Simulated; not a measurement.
# Cl2Zr2, PBE: a self-consistent calculation at fixed positions

Program: an electronic-structure code (development build), plane waves with its own PAW datasets. The cell matches entry 1530903 of the Crystallography Open Database, at 1.015 times its volume per atom.

## Input

Lengths are in Å, energies in eV and positions fractional. Keys for the starting density, mixing and convergence are left out.

```yaml
crystal:
  lattice:
    - [1.713403, 2.967694, 0.0]
    - [-1.713403, 2.967694, 0.0]
    - [0.0, -1.978463, 8.930466]
  atoms:
    - { symbol: Cl, position: [0.3708, 0.3708, 0.1124] }
    - { symbol: Cl, position: [0.6292, 0.6292, 0.8876] }
    - { symbol: Zr, position: [0.1276, 0.1276, 0.3828] }
    - { symbol: Zr, position: [0.8724, 0.8724, 0.6172] }
kpoints:
  mp_grid: { grid: [6, 6, 2], shift: [0.5, 0.5, 0.0] }
magnetization:
  spin_polarized: false
scf:
  occupations: { method: fermi_dirac }
  lower_state_search: "off"
hamiltonian:
  pseudopotentials: { kind: paw }
  xc: pbe
basis:
  ecutwfc: 420
```

## Result

- Free energy: -10528.6266 eV per cell, -2632.1567 eV per atom (its zero depends on the PAW datasets)
- Energy extrapolated to zero smearing: -10528.6093 eV per cell
- Valence electrons: 38
- k-points at the start of the run: 24
- Spin: not polarised

Electrons near each atom are the smooth valence density's integral over a sphere (radii in Å: Cl 1.28, Zr 1.40). The spheres may overlap, only waves up to 11 Å⁻¹ are summed, and the values aren't ionic charges.

| Atom | Electrons |
|---|---|
| Cl 1 | 6.11 |
| Cl 2 | 6.11 |
| Zr 3 | 9.95 |
| Zr 4 | 9.95 |

Long-wave Fourier components of the smooth valence density, as its integral over the cell times exp(-iG·r), in electrons:

| h k l | d, Å | Re | Im |
|---|---|---|---|
| 0 0 1 | 8.931 | -6.23 | 0.00 |
| 0 0 2 | 4.465 | 3.55 | 0.00 |
| 0 0 3 | 2.977 | 2.83 | 0.00 |
| 0 1 0 | 2.950 | 3.32 | 0.00 |
| 1 0 0 | 2.950 | 3.32 | 0.00 |
| 1 1 -1 | 2.950 | 3.32 | 0.00 |
| 1 1 0 | 2.897 | -0.77 | 0.00 |
| 0 1 -1 | 2.897 | -0.77 | 0.00 |
| 1 0 -1 | 2.897 | -0.77 | 0.00 |
| 1 1 -2 | 2.713 | -16.2 | 0.00 |
| 0 1 1 | 2.713 | -16.2 | 0.00 |
| 1 0 1 | 2.713 | -16.2 | 0.00 |
| 1 1 1 | 2.596 | -2.80 | 0.00 |
| 1 0 -2 | 2.596 | -2.80 | 0.00 |

This state isn't known to be the ground state.
